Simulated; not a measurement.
# Sb2Ti2Na2O, PBE +U: a self-consistent calculation at fixed positions

Program: an electronic-structure code (development build), plane waves with its own PAW datasets. The cell is a crystal's, with a point defect. It was generated, and needn't be a real material.

## Input

Lengths are in Å, energies in eV and positions fractional. Keys for the starting density, mixing and convergence are left out.

```yaml
crystal:
  lattice:
    - [-0.121532, 4.137366, -0.022345]
    - [4.081658, -0.121532, 0.159906]
    - [1.661262, 2.052466, -8.348662]
  atoms:
    - { symbol: Sb, position: [0.128684, 0.133056, 0.74172] }
    - { symbol: Ti, position: [0.867242, 0.837221, 0.229414] }
    - { symbol: Na, position: [0.303384, 0.288892, 0.358202] }
    - { symbol: Na, position: [0.655391, 0.663223, 0.647043] }
    - { symbol: Sb, position: [0.469223, 0.947998, 0.991066] }
    - { symbol: Ti, position: [0.034402, 0.542827, 0.990456] }
    - { symbol: O, position: [0.555728, 0.554109, 0.014989] }
kpoints:
  mp_grid: { grid: [5, 5, 2], shift: [0.0, 0.0, 0.5] }
magnetization:
  spin_polarized: false
scf:
  occupations: { method: fermi_dirac }
  lower_state_search: "off"
hamiltonian:
  pseudopotentials: { kind: paw }
  xc: pbe
  hubbard:
    projectors: all-electron-ortho-atomic
    sites: [{ species: Ti, l: d, u: 3.18, j: 0.69 }]
basis:
  ecutwfc: 420
```

## Result

- Free energy: -21498.0648 eV per cell, -3071.1521 eV per atom (its zero depends on the PAW datasets)
- Energy extrapolated to zero smearing: -21497.9745 eV per cell
- Valence electrons: 78
- k-points at the start of the run: 25
- Spin: not polarised

Electrons near each atom are the smooth valence density's integral over a sphere (radii in Å: Sb 1.40, Ti 1.40, Na 1.40, O 0.95). The spheres may overlap, only waves up to 11 Å⁻¹ are summed, and the values aren't ionic charges.

| Atom | Electrons |
|---|---|
| Sb 1 | 13.26 |
| Ti 2 | 10.74 |
| Na 3 | 8.35 |
| Na 4 | 8.37 |
| Sb 5 | 14.31 |
| Ti 6 | 11.38 |
| O 7 | 6.03 |

Eigenvalues of the Hubbard occupation matrices (for one spin):

- Ti 2 3d: 0.05 0.13 0.17 0.53 0.57
- Ti 6 3d: 0.16 0.23 0.27 0.38 0.45

Long-wave Fourier components of the smooth valence density, as its integral over the cell times exp(-iG·r), in electrons:

| h k l | d, Å | Re | Im |
|---|---|---|---|
| 0 0 1 | 8.398 | 20.8 | 3.88 |
| 0 0 2 | 4.199 | 1.54 | -2.20 |
| 0 1 0 | 4.024 | 3.37 | 5.97 |
| 1 0 1 | 4.019 | 2.23 | 0.31 |
| 1 0 0 | 4.005 | 0.29 | -4.58 |
| 0 1 1 | 3.886 | 5.22 | 11.1 |
| 0 1 -1 | 3.417 | -3.22 | 7.48 |
| 1 0 2 | 3.336 | -2.87 | -0.73 |
| 1 0 -1 | 3.313 | -5.25 | -0.55 |
| 0 1 2 | 3.177 | 1.37 | 7.85 |
| 1 -1 0 | 2.987 | 17.3 | -0.81 |
| 1 -1 1 | 2.871 | -21.0 | 1.24 |
| 1 1 1 | 2.817 | 16.8 | 1.26 |
| 0 0 3 | 2.799 | 29.4 | -1.17 |

This state isn't known to be the ground state.
